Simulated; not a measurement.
# Rh3InB, r2SCAN: a self-consistent calculation at fixed positions

Program: an electronic-structure code (development build), plane waves with its own PAW datasets. The cell is a known structure type with other elements put in, then strained and with its atoms displaced. It was generated, and needn't be a real material.

## Input

Lengths are in Å, energies in eV and positions fractional. Keys for the starting density, mixing and convergence are left out.

```yaml
crystal:
  lattice:
    - [4.133531, -0.001574, 0.161945]
    - [-0.001574, 4.226932, -0.055477]
    - [0.161945, -0.055477, 4.020562]
  atoms:
    - { symbol: Rh, position: [0.018494, 0.473474, 0.48508] }
    - { symbol: Rh, position: [0.511728, 0.996433, 0.512745] }
    - { symbol: Rh, position: [0.461529, 0.481859, 0.025217] }
    - { symbol: In, position: [0.005236, 0.992641, 0.998796] }
    - { symbol: B, position: [0.504085, 0.504925, 0.499555] }
kpoints:
  mp_grid: { grid: [5, 4, 5], shift: [0.5, 0.5, 0.0] }
magnetization:
  spin_polarized: false
scf:
  occupations: { method: gaussian, width: 0.1978 }
  lower_state_search: "off"
hamiltonian:
  pseudopotentials: { kind: paw }
  xc: r2scan
basis:
  ecutwfc: 500
```

## Result

- Free energy: -25015.7956 eV per cell, -5003.1591 eV per atom (its zero depends on the PAW datasets)
- Energy extrapolated to zero smearing: -25015.7630 eV per cell
- Valence electrons: 67
- k-points at the start of the run: 50
- Spin: not polarised

Electrons near each atom are the smooth valence density's integral over a sphere (radii in Å: Rh 1.40, In 1.40, B 1.15). The spheres may overlap, only waves up to 11 Å⁻¹ are summed, and the values aren't ionic charges.

| Atom | Electrons |
|---|---|
| Rh 1 | 16.56 |
| Rh 2 | 16.45 |
| Rh 3 | 16.64 |
| In 4 | 11.50 |
| B 5 | 3.61 |

Long-wave Fourier components of the smooth valence density, as its integral over the cell times exp(-iG·r), in electrons:

| h k l | d, Å | Re | Im |
|---|---|---|---|
| 0 1 0 | 4.226 | -5.48 | -2.93 |
| 1 0 0 | 4.124 | -5.35 | -3.99 |
| 0 0 1 | 4.010 | -5.66 | -2.18 |
| 1 0 1 | 2.996 | -1.93 | -2.49 |
| 1 1 0 | 2.953 | -2.48 | 3.71 |
| 1 -1 0 | 2.950 | -1.47 | 4.76 |
| 0 1 -1 | 2.949 | -1.42 | -2.95 |
| 0 1 1 | 2.870 | -2.16 | 4.08 |
| 1 0 -1 | 2.767 | -0.81 | -2.08 |
| 1 -1 1 | 2.467 | 31.4 | -3.97 |
| 1 1 1 | 2.422 | 30.7 | 1.94 |
| 1 1 -1 | 2.336 | 28.7 | 4.04 |
| 1 -1 -1 | 2.295 | 28.2 | -1.31 |
| 0 2 0 | 2.113 | 26.8 | 4.73 |

This state isn't known to be the ground state.
